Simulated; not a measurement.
# Ba4Cl8, LDA: a self-consistent calculation at fixed positions

Program: an electronic-structure code (development build), plane waves with its own PAW datasets. The cell is strained, with displaced atoms. It was generated, and needn't be a real material.

## Input

Lengths are in Å, energies in eV and positions fractional. Keys for the starting density, mixing and convergence are left out.

```yaml
crystal:
  lattice:
    - [7.828965, 0.075642, 0.018231]
    - [0.045463, 4.804529, 0.023412]
    - [0.021828, 0.046638, 9.543049]
  atoms:
    - { symbol: Ba, position: [0.253054, 0.253145, 0.118218] }
    - { symbol: Ba, position: [0.257354, 0.747673, 0.617821] }
    - { symbol: Ba, position: [0.771626, 0.247563, 0.368687] }
    - { symbol: Ba, position: [0.753298, 0.739528, 0.876266] }
    - { symbol: Cl, position: [0.139362, 0.263343, 0.43134] }
    - { symbol: Cl, position: [0.364139, 0.73184, 0.928618] }
    - { symbol: Cl, position: [0.644406, 0.227194, 0.052858] }
    - { symbol: Cl, position: [0.852594, 0.736004, 0.559597] }
    - { symbol: Cl, position: [0.013068, 0.256072, 0.81885] }
    - { symbol: Cl, position: [0.459651, 0.762553, 0.335064] }
    - { symbol: Cl, position: [0.523095, 0.259754, 0.667466] }
    - { symbol: Cl, position: [0.972337, 0.738221, 0.179655] }
kpoints:
  mp_grid: { grid: [3, 4, 2], shift: [0.0, 0.5, 0.0] }
magnetization:
  spin_polarized: false
scf:
  occupations: { method: gaussian, width: 0.2845 }
  lower_state_search: "off"
hamiltonian:
  pseudopotentials: { kind: paw }
  xc: lda
basis:
  ecutwfc: 420
```

## Result

- Free energy: -31501.6241 eV per cell, -2625.1353 eV per atom (its zero depends on the PAW datasets)
- Energy extrapolated to zero smearing: -31501.6241 eV per cell
- Valence electrons: 96
- k-points at the start of the run: 12
- Spin: not polarised

Electrons near each atom are the smooth valence density's integral over a sphere (radii in Å: Ba 1.40, Cl 1.28). The spheres may overlap, only waves up to 11 Å⁻¹ are summed, and the values aren't ionic charges.

| Atom | Electrons |
|---|---|
| Ba 1 | 7.29 |
| Ba 2 | 7.31 |
| Ba 3 | 7.31 |
| Ba 4 | 7.31 |
| Cl 5 | 6.23 |
| Cl 6 | 6.22 |
| Cl 7 | 6.22 |
| Cl 8 | 6.21 |
| Cl 9 | 6.17 |
| Cl 10 | 6.16 |
| Cl 11 | 6.16 |
| Cl 12 | 6.17 |

Long-wave Fourier components of the smooth valence density, as the integral over the cell of the density times exp(-iG·r), in electrons:

| h k l | d, Å | Re | Im |
|---|---|---|---|
| 0 0 1 | 9.543 | -0.76 | 0.17 |
| 1 0 0 | 7.828 | 0.66 | 0.28 |
| 1 0 1 | 6.066 | -4.08 | -0.60 |
| 1 0 -1 | 6.039 | -2.71 | 2.62 |
| 0 1 0 | 4.804 | -1.83 | 0.00 |
| 0 0 2 | 4.771 | 3.60 | 1.42 |
| 0 1 1 | 4.308 | -4.89 | -2.07 |
| 0 1 -1 | 4.274 | 5.49 | 0.42 |
| 1 1 0 | 4.130 | -0.72 | -0.45 |
| 1 0 2 | 4.082 | -9.20 | 0.79 |
| 1 0 -2 | 4.066 | 5.65 | -1.03 |
| 1 -1 0 | 4.060 | -1.71 | 1.79 |
| 2 0 0 | 3.914 | -6.05 | 4.03 |
| 1 1 1 | 3.805 | -1.41 | 2.53 |

This state isn't known to be the ground state.
